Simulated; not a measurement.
# Ba4Zn2N4, LDA: a self-consistent calculation at fixed positions

Program: an electronic-structure code (development build), plane waves with its own PAW datasets. The cell is strained, with displaced atoms. It was generated, and needn't be a real material.

## Input

Lengths are in Å, energies in eV and positions fractional. Keys for the starting density, mixing and convergence are left out.

```yaml
crystal:
  lattice:
    - [-2.241383, 1.937152, 6.602615]
    - [4.327824, 0.024268, -0.056996]
    - [0.048535, 8.135086, -0.107479]
  atoms:
    - { symbol: Ba, position: [0.701688, 0.339443, 0.326389] }
    - { symbol: Ba, position: [0.687165, 0.360274, 0.837033] }
    - { symbol: Ba, position: [0.313545, 0.657754, 0.181738] }
    - { symbol: Ba, position: [0.321118, 0.668628, 0.684043] }
    - { symbol: Zn, position: [0.012215, 0.007265, 0.993916] }
    - { symbol: Zn, position: [0.994486, 0.00409, 0.501991] }
    - { symbol: "N", position: [0.274921, 0.114061, 0.935475] }
    - { symbol: "N", position: [0.277448, 0.143102, 0.431422] }
    - { symbol: "N", position: [0.710673, 0.848136, 0.581402] }
    - { symbol: "N", position: [0.71443, 0.870425, 0.076556] }
kpoints:
  mp_grid: { grid: [3, 5, 3], shift: [0.0, 0.5, 0.0] }
magnetization:
  spin_polarized: false
scf:
  occupations: { method: fermi_dirac }
  lower_state_search: "off"
hamiltonian:
  pseudopotentials: { kind: paw }
  xc: lda
basis:
  ecutwfc: 420
```

## Result

- Free energy: -31111.1025 eV per cell, -3111.1102 eV per atom (its zero depends on the PAW datasets)
- Energy extrapolated to zero smearing: -31111.0970 eV per cell
- Valence electrons: 84
- k-points at the start of the run: 23
- Spin: not polarised

Electrons near each atom are the smooth valence density's integral over a sphere (radii in Å: Ba 1.40, Zn 1.40, N 1.02). The spheres may overlap, only waves up to 11 Å⁻¹ are summed, and the values aren't ionic charges.

| Atom | Electrons |
|---|---|
| Ba 1 | 7.37 |
| Ba 2 | 7.38 |
| Ba 3 | 7.39 |
| Ba 4 | 7.40 |
| Zn 5 | 11.98 |
| Zn 6 | 11.83 |
| N 7 | 4.76 |
| N 8 | 4.63 |
| N 9 | 4.67 |
| N 10 | 4.62 |

Long-wave Fourier components of the smooth valence density, as its integral over the cell times exp(-iG·r), in electrons:

| h k l | d, Å | Re | Im |
|---|---|---|---|
| 0 0 1 | 7.829 | 0.69 | 0.37 |
| 1 0 0 | 6.598 | 6.32 | -0.18 |
| 1 0 1 | 5.896 | -0.12 | -1.25 |
| 1 0 -1 | 4.480 | -0.28 | -0.80 |
| 1 -1 0 | 4.144 | 17.7 | 0.31 |
| 0 1 0 | 4.079 | 18.9 | 0.29 |
| 0 0 2 | 3.914 | 17.2 | 0.75 |
| 1 0 2 | 3.858 | 19.5 | 1.00 |
| 0 1 1 | 3.778 | -0.76 | 0.28 |
| 1 -1 1 | 3.769 | 0.07 | -0.22 |
| 1 -1 -1 | 3.564 | -1.03 | -2.52 |
| 0 1 -1 | 3.476 | 1.47 | -0.46 |
| 2 0 1 | 3.387 | 0.01 | -1.21 |
| 2 0 0 | 3.299 | -8.49 | -0.91 |

This state isn't known to be the ground state.
